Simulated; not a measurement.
# O4Mg4Co4, PBE +U: a self-consistent calculation at fixed positions

Program: an electronic-structure code (development build), plane waves with its own PAW datasets. The cell is a known structure type with other elements put in, at an estimated volume. It was generated, and needn't be a real material.

## Input

Lengths are in Å, energies in eV and positions fractional. Keys for the starting density, mixing and convergence are left out.

```yaml
crystal:
  lattice:
    - [5.05505642, 0.0, 0.0]
    - [0.0, 5.11913462, 0.0]
    - [-0.93806361, 0.0, 5.19790921]
  atoms:
    - { symbol: O, position: [0.0636, 0.3244, 0.3476] }
    - { symbol: O, position: [0.9364, 0.8244, 0.1524] }
    - { symbol: O, position: [0.9364, 0.6756, 0.6524] }
    - { symbol: O, position: [0.0636, 0.1756, 0.8476] }
    - { symbol: Mg, position: [0.4402, 0.7546, 0.4782] }
    - { symbol: Mg, position: [0.5598, 0.2546, 0.0218] }
    - { symbol: Mg, position: [0.5598, 0.2454, 0.5218] }
    - { symbol: Mg, position: [0.4402, 0.7454, 0.9782] }
    - { symbol: Co, position: [0.2911, 0.0472, 0.2151] }
    - { symbol: Co, position: [0.7089, 0.5472, 0.2849] }
    - { symbol: Co, position: [0.7089, 0.9528, 0.7849] }
    - { symbol: Co, position: [0.2911, 0.4528, 0.7151] }
kpoints:
  mp_grid: { grid: [4, 4, 4], shift: [0.0, 0.0, 0.0] }
magnetization:
  spin_polarized: true
scf:
  occupations: { method: fermi_dirac }
hamiltonian:
  pseudopotentials: { kind: paw }
  xc: pbe
  hubbard:
    projectors: all-electron-ortho-atomic
    sites: [{ species: Co, l: d, u_eff: 5.28 }]
total_charge: -2
basis:
  ecutwfc: 420
```

## Result

- Free energy: -30418.0723 eV per cell, -2534.8394 eV per atom (its zero depends on the PAW datasets)
- Energy extrapolated to zero smearing: -30417.9987 eV per cell
- Valence electrons: 134
- k-points at the start of the run: 30
- Spin: collinear
- Total spin moment of the cell: about 6.6 μB

Electrons near each atom are the smooth valence density's integral over a sphere (radii in Å: O 0.95, Mg 1.40, Co 1.39). The spheres may overlap, only waves up to 11 Å⁻¹ are summed, and the values aren't ionic charges. The spin moments are the program's own, from other spheres that don't overlap.

| Atom | Electrons | Spin moment, μB |
|---|---|---|
| O 1 | 5.60 | 0.00 |
| O 2 | 5.60 | 0.00 |
| O 3 | 5.60 | 0.00 |
| O 4 | 5.60 | 0.00 |
| Mg 5 | 10.37 | 0.00 |
| Mg 6 | 10.37 | 0.00 |
| Mg 7 | 10.37 | 0.00 |
| Mg 8 | 10.37 | 0.00 |
| Co 9 | 17.26 | 1.50 |
| Co 10 | 17.26 | 1.50 |
| Co 11 | 17.26 | 1.50 |
| Co 12 | 17.26 | 1.50 |

Long-wave Fourier components of the smooth valence density, as its integral over the cell times exp(-iG·r), in electrons:

| h k l | d, Å | Re | Im |
|---|---|---|---|
| 1 0 0 | 4.975 | -27.2 | 0.00 |
| 0 1 1 | 3.647 | 15.6 | 0.00 |
| 0 1 -1 | 3.647 | 15.6 | 0.00 |
| 1 1 0 | 3.568 | -11.0 | 0.00 |
| 1 -1 0 | 3.568 | 11.0 | 0.00 |
| 1 1 -1 | 3.134 | 46.2 | 0.00 |
| 1 -1 -1 | 3.134 | 46.2 | 0.00 |
| 1 1 1 | 2.781 | -39.3 | 0.00 |
| 1 -1 1 | 2.781 | -39.3 | 0.00 |
| 0 0 2 | 2.599 | -22.4 | 0.00 |
| 0 2 0 | 2.560 | 2.97 | 0.00 |
| 1 0 -2 | 2.492 | -6.76 | 0.00 |
| 2 0 0 | 2.487 | -8.93 | 0.00 |
| 0 1 2 | 2.317 | 0.02 | 0.00 |

This state isn't known to be the ground state.
